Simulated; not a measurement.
# SiRb2F6, r2SCAN: a self-consistent calculation at fixed positions

Program: an electronic-structure code (development build), plane waves with its own PAW datasets. The cell is a known structure type with other elements put in, at an estimated volume. It was generated, and needn't be a real material.

## Input

Lengths are in Å, energies in eV and positions fractional. Keys for the starting density, mixing and convergence are left out.

```yaml
crystal:
  lattice:
    - [0.0, 4.413006, 4.413006]
    - [4.413006, 0.0, 4.413006]
    - [4.413006, 4.413006, 0.0]
  atoms:
    - { symbol: Si, position: [0.0, 0.0, 0.0] }
    - { symbol: Rb, position: [0.25, 0.25, 0.25] }
    - { symbol: Rb, position: [0.75, 0.75, 0.75] }
    - { symbol: F, position: [0.79, 0.21, 0.21] }
    - { symbol: F, position: [0.21, 0.79, 0.21] }
    - { symbol: F, position: [0.21, 0.79, 0.79] }
    - { symbol: F, position: [0.79, 0.21, 0.79] }
    - { symbol: F, position: [0.21, 0.21, 0.79] }
    - { symbol: F, position: [0.79, 0.79, 0.21] }
kpoints:
  mp_grid: { grid: [4, 4, 4], shift: [0.0, 0.0, 0.0] }
magnetization:
  spin_polarized: false
scf:
  occupations: { method: methfessel_paxton, width: 0.0658 }
  lower_state_search: "off"
hamiltonian:
  pseudopotentials: { kind: paw }
  xc: r2scan
basis:
  ecutwfc: 500
```

## Result

- Free energy: -12065.3010 eV per cell, -1340.5890 eV per atom (its zero depends on the PAW datasets)
- Energy extrapolated to zero smearing: -12065.3010 eV per cell
- Valence electrons: 64
- k-points at the start of the run: 8
- Spin: not polarised

Electrons near each atom are the smooth valence density's integral over a sphere (radii in Å: Si 1.40, Rb 1.40, F 0.96). The spheres may overlap, only waves up to 11 Å⁻¹ are summed, and the values aren't ionic charges.

| Atom | Electrons |
|---|---|
| Si 1 | 4.85 |
| Rb 2 | 7.43 |
| Rb 3 | 7.43 |
| F 4 | 6.73 |
| F 5 | 6.73 |
| F 6 | 6.73 |
| F 7 | 6.73 |
| F 8 | 6.73 |
| F 9 | 6.73 |

Long-wave Fourier components of the smooth valence density, as its integral over the cell times exp(-iG·r), in electrons:

| h k l | d, Å | Re | Im |
|---|---|---|---|
| 0 0 1 | 5.096 | 11.9 | 0.00 |
| 0 1 0 | 5.096 | 11.9 | 0.00 |
| 1 0 0 | 5.096 | 11.9 | 0.00 |
| 1 1 1 | 5.096 | 11.9 | 0.00 |
| 0 1 1 | 4.413 | 4.07 | 0.00 |
| 1 0 1 | 4.413 | 4.07 | 0.00 |
| 1 1 0 | 4.413 | 4.07 | 0.00 |
| 0 1 -1 | 3.120 | 1.16 | 0.00 |
| 1 0 -1 | 3.120 | 1.16 | 0.00 |
| 1 1 2 | 3.120 | 1.16 | 0.00 |
| 1 -1 0 | 3.120 | 1.16 | 0.00 |
| 1 2 1 | 3.120 | 1.16 | 0.00 |
| 2 1 1 | 3.120 | 1.16 | 0.00 |
| 0 1 2 | 2.661 | -1.46 | 0.00 |

This state isn't known to be the ground state.
